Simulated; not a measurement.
# SbIn, r2SCAN: a self-consistent calculation at fixed positions

Program: an electronic-structure code (development build), plane waves with its own PAW datasets. The cell is a known structure type with other elements put in, then strained and with its atoms displaced. It was generated, and needn't be a real material.

## Input

Lengths are in Å, energies in eV and positions fractional. Keys for the starting density, mixing and convergence are left out.

```yaml
crystal:
  lattice:
    - [-0.016958, 4.081954, 0.005566]
    - [4.03907, -0.016958, -0.03471]
    - [2.0383, 2.028129, -3.194362]
  atoms:
    - { symbol: Sb, position: [0.408076, 0.41364, 0.182162] }
    - { symbol: In, position: [0.000583, 0.997143, 0.010859] }
kpoints:
  mp_grid: { grid: [5, 5, 6], shift: [0.5, 0.0, 0.0] }
magnetization:
  spin_polarized: false
scf:
  occupations: { method: fermi_dirac, width: 0.0158 }
  lower_state_search: "off"
hamiltonian:
  pseudopotentials: { kind: paw }
  xc: r2scan
basis:
  ecutwfc: 500
```

## Result

- Free energy: -12110.7690 eV per cell, -6055.3845 eV per atom (its zero depends on the PAW datasets)
- Energy extrapolated to zero smearing: -12110.7685 eV per cell
- Valence electrons: 28
- k-points at the start of the run: 76
- Spin: not polarised

Electrons near each atom are the smooth valence density's integral over a sphere (radii in Å: Sb 1.40, In 1.40). The spheres may overlap, only waves up to 11 Å⁻¹ are summed, and the values aren't ionic charges.

| Atom | Electrons |
|---|---|
| Sb 1 | 13.25 |
| In 2 | 11.54 |

Long-wave Fourier components of the smooth valence density, as its integral over the cell times exp(-iG·r), in electrons:

| h k l | d, Å | Re | Im |
|---|---|---|---|
| 1 0 0 | 3.439 | 0.14 | -5.43 |
| 0 1 1 | 3.436 | 0.25 | 5.19 |
| 1 0 1 | 3.431 | 0.05 | 4.71 |
| 0 1 0 | 3.383 | -0.06 | -4.91 |
| 0 0 1 | 3.179 | 11.7 | -8.99 |
| 1 -1 0 | 2.883 | 15.9 | 0.14 |
| 1 1 1 | 2.859 | 15.7 | -0.60 |
| 1 -1 -1 | 2.151 | 7.66 | 6.08 |
| 1 1 2 | 2.137 | 7.62 | -6.40 |
| 1 -1 1 | 2.121 | 7.90 | -6.03 |
| 1 1 0 | 2.115 | 7.83 | 5.64 |
| 2 0 1 | 2.041 | 10.8 | -0.31 |
| 0 2 1 | 2.019 | 10.7 | -0.51 |
| 0 1 2 | 1.890 | 5.25 | 4.80 |

This state isn't known to be the ground state.
